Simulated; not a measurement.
# NbPt3, a composed functional: a self-consistent calculation at fixed positions

Program: an electronic-structure code (development build), plane waves with its own PAW datasets. The cell is a known structure type with other elements put in, at an estimated volume. It was generated, and needn't be a real material.

## Input

Lengths are in Å, energies in eV and positions fractional. Keys for the starting density, mixing and convergence are left out.

```yaml
crystal:
  lattice:
    - [0.0, 3.917956, 0.0]
    - [3.917956, 0.0, 0.0]
    - [1.958978, 1.958978, -3.979819]
  atoms:
    - { symbol: Nb, position: [0.0, 0.0, 0.0] }
    - { symbol: Pt, position: [0.75, 0.25, 0.5] }
    - { symbol: Pt, position: [0.25, 0.75, 0.5] }
    - { symbol: Pt, position: [0.5, 0.5, 0.0] }
kpoints:
  mp_grid: { grid: [3, 3, 3], shift: [0, 0, 0] }
magnetization:
  spin_polarized: false
scf:
  occupations: { method: fermi_dirac, width: 0.014 }
hamiltonian:
  pseudopotentials: { kind: paw }
  xc:
    exchange: hjs_pbesol
    correlation: pbesol
    exx: { coeff: 0.214, omega: 0.275 }
basis:
  ecutwfc: 420
```

## Result

The hybrid ran on the mesh above. Its free energy and density were then corrected to a 5×5×5 mesh, by adding the change that a PBEsol run showed between the two meshes.

- Free energy: -41762.3877 eV per cell, -10440.5969 eV per atom (its zero depends on the PAW datasets)
- Valence electrons: 67
- k-points at the start of the run: 6
- Spin: not polarised

Electrons near each atom are the smooth valence density's integral over a sphere (radii in Å: Nb 1.40, Pt 1.40). The spheres may overlap, only waves up to 11 Å⁻¹ are summed, and the values aren't ionic charges.

| Atom | Electrons |
|---|---|
| Nb 1 | 11.35 |
| Pt 2 | 17.23 |
| Pt 3 | 17.23 |
| Pt 4 | 17.27 |

Long-wave Fourier components of the smooth valence density, as the integral over the cell of the density times exp(-iG·r), in electrons:

| h k l | d, Å | Re | Im |
|---|---|---|---|
| 0 0 1 | 3.980 | -4.65 | 0.00 |
| 0 1 0 | 3.515 | -4.53 | 0.00 |
| 0 1 1 | 3.515 | -4.53 | 0.00 |
| 1 0 0 | 3.515 | -4.53 | 0.00 |
| 1 0 1 | 3.515 | -4.53 | 0.00 |
| 1 1 1 | 2.770 | -3.97 | 0.00 |
| 1 -1 0 | 2.770 | -3.97 | 0.00 |
| 1 1 0 | 2.274 | 28.0 | 0.00 |
| 1 1 2 | 2.274 | 28.0 | 0.00 |
| 1 -1 1 | 2.274 | 28.0 | 0.00 |
| 1 -1 -1 | 2.274 | 28.0 | 0.00 |
| 0 1 -1 | 2.197 | -3.14 | 0.00 |
| 1 0 -1 | 2.197 | -3.14 | 0.00 |
| 0 1 2 | 2.197 | -3.14 | 0.00 |

This state isn't known to be the ground state.
